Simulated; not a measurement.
# CrFe, PBE: a self-consistent calculation at fixed positions

Program: an electronic-structure code (development build), plane waves with its own PAW datasets. The cell is a known structure type with other elements put in, at an estimated volume. It was generated, and needn't be a real material.

## Input

Lengths are in Å, energies in eV and positions fractional. Keys for the starting density, mixing and convergence are left out.

```yaml
crystal:
  lattice:
    - [2.82960239, 0.0, 0.0]
    - [0.0, 2.82960239, 0.0]
    - [0.0, 0.0, 2.82960239]
  atoms:
    - { symbol: Cr, position: [0.0, 0.0, 0.0], spin: 2.04, spin_axis: [0.80088, -0.05235, 0.59653] }
    - { symbol: Fe, position: [0.5, 0.5, 0.5], spin: 2.72, spin_axis: [-0.52321, -0.54572, 0.65456] }
kpoints:
  mp_grid: { grid: [6, 6, 6], shift: [0.0, 0.0, 0.0] }
magnetization:
  noncollinear: true
  spin_orbit: false
scf:
  occupations: { method: fermi_dirac }
hamiltonian:
  pseudopotentials: { kind: paw }
  xc: pbe
basis:
  ecutwfc: 420
```

## Result

The moments were held by a constraint that the input above leaves out: spin_locking {"lock_directions": true}.

- Free energy: -7857.9067 eV per cell, -3928.9533 eV per atom (its zero depends on the PAW datasets)
- Energy extrapolated to zero smearing: -7857.8549 eV per cell
- Valence electrons: 30
- k-points at the start of the run: 20
- Spin: spinor wavefunctions
- Total spin moment of the cell: about (-0.9, -0.9, 1.1) μB

Electrons near each atom are the smooth valence density's integral over a sphere (radii in Å: Cr 1.40, Fe 1.40). The spheres may overlap, only waves up to 11 Å⁻¹ are summed, and the values aren't ionic charges. The spin moments are the program's own, under a smooth weight round each atom that overlaps its neighbours', so an atom can show some of a neighbour's spin and they needn't add up to the total.

| Atom | Electrons | Spin moment (x, y, z), μB |
|---|---|---|
| Cr 1 | 13.90 | -0.02, -0.02, 0.02 |
| Fe 2 | 16.20 | -0.86, -0.90, 1.07 |

Long-wave Fourier components of the smooth valence density, as the integral over the cell of the density times exp(-iG·r), in electrons:

| h k l | d, Å | Re | Im |
|---|---|---|---|
| 0 0 1 | 2.830 | -2.04 | 0.00 |
| 0 1 0 | 2.830 | -2.04 | 0.00 |
| 1 0 0 | 2.830 | -2.04 | 0.00 |
| 0 1 1 | 2.001 | 14.9 | 0.00 |
| 0 1 -1 | 2.001 | 14.9 | 0.00 |
| 1 0 1 | 2.001 | 14.9 | 0.00 |
| 1 0 -1 | 2.001 | 14.9 | 0.00 |
| 1 1 0 | 2.001 | 14.9 | 0.00 |
| 1 -1 0 | 2.001 | 14.9 | 0.00 |
| 1 1 1 | 1.634 | -1.56 | 0.00 |
| 1 1 -1 | 1.634 | -1.56 | 0.00 |
| 1 -1 1 | 1.634 | -1.56 | 0.00 |
| 1 -1 -1 | 1.634 | -1.56 | 0.00 |
| 0 0 2 | 1.415 | 9.38 | 0.00 |
